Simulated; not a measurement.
# Cs2I6Au2, PBEsol: a self-consistent calculation at fixed positions

Program: an electronic-structure code (development build), plane waves with its own PAW datasets. The cell is a known structure type with other elements put in, then strained and with its atoms displaced. It was generated, and needn't be a real material.

## Input

Lengths are in Å, energies in eV and positions fractional. Keys for the starting density, mixing and convergence are left out.

```yaml
crystal:
  lattice:
    - [4.083126, 7.241779, -0.123325]
    - [-4.032501, 7.212551, -0.170997]
    - [0.03975, -0.141689, 6.809333]
  atoms:
    - { symbol: Cs, position: [0.322606, 0.303984, 0.265107] }
    - { symbol: Cs, position: [0.671382, 0.667748, 0.772407] }
    - { symbol: I, position: [0.187129, 0.639209, 0.754633] }
    - { symbol: I, position: [0.31838, 0.881498, 0.296931] }
    - { symbol: I, position: [0.174649, 0.165528, 0.785307] }
    - { symbol: I, position: [0.844031, 0.303113, 0.246824] }
    - { symbol: I, position: [0.704042, 0.168426, 0.755853] }
    - { symbol: I, position: [0.805802, 0.825338, 0.254213] }
    - { symbol: Au, position: [0.993129, 0.030289, 0.001369] }
    - { symbol: Au, position: [0.025485, 0.998179, 0.549127] }
kpoints:
  mp_grid: { grid: [3, 3, 3], shift: [0.0, 0.0, 0.0] }
magnetization:
  spin_polarized: false
scf:
  occupations: { method: fermi_dirac }
  lower_state_search: "off"
hamiltonian:
  pseudopotentials: { kind: paw }
  xc: pbesol
basis:
  ecutwfc: 420
```

## Result

- Free energy: -81784.4093 eV per cell, -8178.4409 eV per atom (its zero depends on the PAW datasets)
- Energy extrapolated to zero smearing: -81784.3117 eV per cell
- Valence electrons: 158
- k-points at the start of the run: 14
- Spin: not polarised

Electrons near each atom are the smooth valence density's integral over a sphere (radii in Å: Cs 1.40, I 1.40, Au 1.40). The spheres may overlap, only waves up to 11 Å⁻¹ are summed, and the values aren't ionic charges.

| Atom | Electrons |
|---|---|
| Cs 1 | 6.68 |
| Cs 2 | 6.67 |
| I 3 | 15.04 |
| I 4 | 15.08 |
| I 5 | 15.13 |
| I 6 | 15.16 |
| I 7 | 15.13 |
| I 8 | 15.04 |
| Au 9 | 17.87 |
| Au 10 | 17.79 |

Long-wave Fourier components of the smooth valence density, as the integral over the cell of the density times exp(-iG·r), in electrons:

| h k l | d, Å | Re | Im |
|---|---|---|---|
| 1 1 0 | 7.222 | 38.4 | -9.87 |
| 1 0 0 | 7.098 | 43.7 | -2.01 |
| 0 1 0 | 7.053 | 46.9 | -8.71 |
| 0 0 1 | 6.805 | 0.95 | 5.18 |
| 1 1 -1 | 5.058 | 13.3 | -11.1 |
| 0 1 -1 | 4.973 | -12.3 | -4.89 |
| 1 0 -1 | 4.936 | -10.8 | 0.23 |
| 1 0 1 | 4.888 | 18.4 | 10.1 |
| 1 1 1 | 4.854 | -15.7 | 11.5 |
| 0 1 1 | 4.824 | 9.33 | -10.9 |
| 2 1 0 | 4.154 | 14.7 | -1.51 |
| 1 2 0 | 4.127 | 10.9 | -23.9 |
| 1 -1 0 | 4.058 | 14.6 | 5.92 |
| 2 2 0 | 3.611 | -1.62 | -6.22 |

This state isn't known to be the ground state.
